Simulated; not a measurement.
# Cl4Nb2S4, PBEsol: a self-consistent calculation at fixed positions

Program: an electronic-structure code (development build), plane waves with its own PAW datasets. The cell matches entry 1522781 of the Crystallography Open Database, at 1.042 times its volume per atom.

## Input

Lengths are in Å, energies in eV and positions fractional. Keys for the starting density, mixing and convergence are left out.

```yaml
crystal:
  lattice:
    - [3.18251318, 5.62237236, 0.0]
    - [3.18251318, -5.62237236, 0.0]
    - [2.43843977, 0.0, -6.33252194]
  atoms:
    - { symbol: Cl, position: [0.4291, 0.0137, 0.2347] }
    - { symbol: Cl, position: [0.9863, 0.5709, 0.7653] }
    - { symbol: Cl, position: [0.5709, 0.9863, 0.7653] }
    - { symbol: Cl, position: [0.0137, 0.4291, 0.2347] }
    - { symbol: Nb, position: [0.1295, 0.8705, 0.0] }
    - { symbol: Nb, position: [0.8705, 0.1295, 0.0] }
    - { symbol: S, position: [0.8532, 0.8532, 0.3242] }
    - { symbol: S, position: [0.1468, 0.1468, 0.6758] }
    - { symbol: S, position: [0.6559, 0.6559, 0.1477] }
    - { symbol: S, position: [0.3441, 0.3441, 0.8523] }
kpoints:
  mp_grid: { grid: [4, 4, 3], shift: [0.0, 0.0, 0.0] }
magnetization:
  spin_polarized: false
scf:
  occupations: { method: fermi_dirac, width: 0.0698 }
  lower_state_search: "off"
hamiltonian:
  pseudopotentials: { kind: paw }
  xc: pbesol
basis:
  ecutwfc: 420
```

## Result

- Free energy: -16784.3218 eV per cell, -1678.4322 eV per atom (its zero depends on the PAW datasets)
- Energy extrapolated to zero smearing: -16784.3218 eV per cell
- Valence electrons: 78
- k-points at the start of the run: 17
- Spin: not polarised

Electrons near each atom are the smooth valence density's integral over a sphere (radii in Å: Cl 1.28, Nb 1.40, S 1.32). The spheres may overlap, only waves up to 11 Å⁻¹ are summed, and the values aren't ionic charges.

| Atom | Electrons |
|---|---|
| Cl 1 | 6.19 |
| Cl 2 | 6.19 |
| Cl 3 | 6.19 |
| Cl 4 | 6.19 |
| Nb 5 | 11.31 |
| Nb 6 | 11.31 |
| S 7 | 5.47 |
| S 8 | 5.47 |
| S 9 | 5.48 |
| S 10 | 5.48 |

Long-wave Fourier components of the smooth valence density, as its integral over the cell times exp(-iG·r), in electrons:

| h k l | d, Å | Re | Im |
|---|---|---|---|
| 0 0 1 | 6.332 | 25.5 | 0.00 |
| 1 -1 0 | 5.622 | -2.34 | 0.00 |
| 0 1 0 | 5.252 | 15.4 | 0.00 |
| 1 0 0 | 5.252 | 15.4 | 0.00 |
| 0 1 1 | 4.875 | 14.7 | 0.00 |
| 1 0 1 | 4.875 | 14.7 | 0.00 |
| 1 -1 1 | 4.204 | -1.22 | 0.00 |
| 1 -1 -1 | 4.204 | -1.22 | 0.00 |
| 0 1 -1 | 3.529 | 2.62 | 0.00 |
| 1 0 -1 | 3.529 | 2.62 | 0.00 |
| 0 1 2 | 3.198 | 8.35 | 0.00 |
| 1 0 2 | 3.198 | 8.35 | 0.00 |
| 1 -2 0 | 3.170 | -12.1 | 0.00 |
| 2 -1 0 | 3.170 | -12.1 | 0.00 |

This state isn't known to be the ground state.
